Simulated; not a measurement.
# Ru2Na2O4, r2SCAN with spin-orbit coupling: a self-consistent calculation at fixed positions

Program: an electronic-structure code (development build), plane waves with its own PAW datasets. The cell matches entry 4343904 of the Crystallography Open Database, at 1.037 times its volume per atom.

## Input

Lengths are in Å, energies in eV and positions fractional. Keys for the starting density, mixing and convergence are left out.

```yaml
crystal:
  lattice:
    - [3.054866, 5.291182, 0.0]
    - [-1.527433, 2.645591, 0.0]
    - [0.0, -1.763724, 5.564048]
  atoms:
    - { symbol: Ru, position: [0.25, 0.5, 0.5], spin: 2, spin_axis: [0.81878, -0.57149, -0.05483] }
    - { symbol: Ru, position: [0.75, 0.5, 0.5], spin: 2, spin_axis: [0.81878, -0.57149, -0.05483] }
    - { symbol: Na, position: [0.0, 0.0, 0.0] }
    - { symbol: Na, position: [0.5, 0.0, 0.0] }
    - { symbol: O, position: [0.1175, 0.235, 0.705] }
    - { symbol: O, position: [0.6175, 0.235, 0.705] }
    - { symbol: O, position: [0.3825, 0.765, 0.295] }
    - { symbol: O, position: [0.8825, 0.765, 0.295] }
kpoints:
  mp_grid: { grid: [4, 7, 3], shift: [0.0, 0.0, 0.5] }
magnetization:
  noncollinear: true
  spin_orbit: true
scf:
  occupations: { method: fermi_dirac }
hamiltonian:
  pseudopotentials: { kind: paw_fr }
  xc: r2scan
basis:
  ecutwfc: 500
```

## Result

- Free energy: -17019.7182 eV per cell, -2127.4648 eV per atom (its zero depends on the PAW datasets)
- Energy extrapolated to zero smearing: -17019.6523 eV per cell
- Valence electrons: 74
- k-points at the start of the run: 43
- Spin: spinor wavefunctions
- Total spin moment of the cell: about (1.6, -1.1, -0.1) μB

Electrons near each atom are the smooth valence density's integral over a sphere (radii in Å: Ru 1.40, Na 1.40, O 0.95). The spheres may overlap, only waves up to 11 Å⁻¹ are summed, and the values aren't ionic charges. The spin moments are the program's own, under a smooth weight round each atom that overlaps its neighbours', so an atom can show some of a neighbour's spin and they needn't add up to the total.

| Atom | Electrons | Spin moment (x, y, z), μB |
|---|---|---|
| Ru 1 | 15.29 | 0.62, -0.43, -0.04 |
| Ru 2 | 15.29 | 0.62, -0.43, -0.04 |
| Na 3 | 8.43 | 0.00, 0.00, 0.00 |
| Na 4 | 8.43 | 0.00, 0.00, 0.00 |
| O 5 | 5.71 | 0.12, -0.08, -0.01 |
| O 6 | 5.71 | 0.12, -0.08, -0.01 |
| O 7 | 5.71 | 0.12, -0.08, -0.01 |
| O 8 | 5.71 | 0.12, -0.08, -0.01 |

Long-wave Fourier components of the smooth valence density, as its integral over the cell times exp(-iG·r), in electrons:

| h k l | d, Å | Re | Im |
|---|---|---|---|
| 0 0 1 | 5.564 | -17.2 | 0.00 |
| 0 0 2 | 2.782 | 16.2 | 0.00 |
| 0 1 0 | 2.613 | -2.67 | 0.00 |
| 2 0 0 | 2.613 | -2.67 | 0.00 |
| 2 1 -1 | 2.613 | -2.67 | 0.00 |
| 2 1 0 | 2.522 | 13.0 | 0.00 |
| 0 1 -1 | 2.522 | 13.0 | 0.00 |
| 2 0 -1 | 2.522 | 13.0 | 0.00 |
| 0 1 1 | 2.234 | 38.2 | 0.00 |
| 2 0 1 | 2.234 | 38.2 | 0.00 |
| 2 1 -2 | 2.234 | 38.2 | 0.00 |
| 2 1 1 | 2.074 | 4.16 | 0.00 |
| 0 1 -2 | 2.074 | 4.16 | 0.00 |
| 2 0 -2 | 2.074 | 4.16 | 0.00 |

This state isn't known to be the ground state.
